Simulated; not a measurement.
# Lu4In4Rh4, PBEsol: a self-consistent calculation at fixed positions

Program: an electronic-structure code (development build), plane waves with its own PAW datasets. The cell is strained, with displaced atoms. It was generated, and needn't be a real material.

## Input

Lengths are in Å, energies in eV and positions fractional. Keys for the starting density, mixing and convergence are left out.

```yaml
crystal:
  lattice:
    - [7.177882, -0.043164, 0.051581]
    - [-0.025832, 4.211479, 0.005793]
    - [0.06338, 0.011893, 8.745795]
  atoms:
    - { symbol: Lu, position: [0.051323, 0.182376, 0.830742] }
    - { symbol: Lu, position: [0.47497, 0.740368, 0.324744] }
    - { symbol: Lu, position: [0.523468, 0.245669, 0.669363] }
    - { symbol: Lu, position: [0.958506, 0.756578, 0.163793] }
    - { symbol: In, position: [0.158262, 0.300046, 0.444432] }
    - { symbol: In, position: [0.380015, 0.749147, 0.942977] }
    - { symbol: In, position: [0.624878, 0.255918, 0.060767] }
    - { symbol: In, position: [0.867082, 0.787708, 0.556175] }
    - { symbol: Rh, position: [0.754084, 0.220293, 0.380208] }
    - { symbol: Rh, position: [0.789944, 0.756013, 0.86065] }
    - { symbol: Rh, position: [0.237664, 0.235212, 0.140168] }
    - { symbol: Rh, position: [0.237398, 0.732899, 0.589762] }
kpoints:
  mp_grid: { grid: [3, 4, 2], shift: [0.5, 0.0, 0.0] }
magnetization:
  spin_polarized: false
scf:
  occupations: { method: fermi_dirac }
  lower_state_search: "off"
hamiltonian:
  pseudopotentials: { kind: paw }
  xc: pbesol
basis:
  ecutwfc: 420
```

## Result

- Free energy: -105908.7602 eV per cell, -8825.7300 eV per atom (its zero depends on the PAW datasets)
- Energy extrapolated to zero smearing: -105908.6577 eV per cell
- Valence electrons: 220
- k-points at the start of the run: 14
- Spin: not polarised

Electrons near each atom are the smooth valence density's integral over a sphere (radii in Å: Lu 1.40, In 1.40, Rh 1.40). The spheres may overlap, only waves up to 11 Å⁻¹ are summed, and the values aren't ionic charges.

| Atom | Electrons |
|---|---|
| Lu 1 | 22.87 |
| Lu 2 | 22.84 |
| Lu 3 | 22.75 |
| Lu 4 | 22.80 |
| In 5 | 11.83 |
| In 6 | 11.53 |
| In 7 | 11.54 |
| In 8 | 11.67 |
| Rh 9 | 16.26 |
| Rh 10 | 16.25 |
| Rh 11 | 16.24 |
| Rh 12 | 16.46 |

Long-wave Fourier components of the smooth valence density, as its integral over the cell times exp(-iG·r), in electrons:

| h k l | d, Å | Re | Im |
|---|---|---|---|
| 0 0 1 | 8.745 | -3.46 | -2.69 |
| 1 0 0 | 7.177 | 2.77 | -2.86 |
| 1 0 1 | 5.588 | 16.5 | 5.45 |
| 1 0 -1 | 5.509 | 16.1 | -1.14 |
| 0 0 2 | 4.372 | -12.0 | -0.58 |
| 0 1 0 | 4.211 | 10.2 | 2.20 |
| 0 1 1 | 3.799 | 24.0 | 7.13 |
| 0 1 -1 | 3.790 | -13.3 | -6.25 |
| 1 0 2 | 3.758 | -14.9 | -3.21 |
| 1 0 -2 | 3.710 | 17.6 | -4.65 |
| 1 -1 0 | 3.652 | 14.6 | -1.13 |
| 1 1 0 | 3.613 | 3.62 | 10.3 |
| 2 0 0 | 3.588 | 16.1 | 1.83 |
| 1 -1 1 | 3.376 | 29.8 | -0.96 |

This state isn't known to be the ground state.
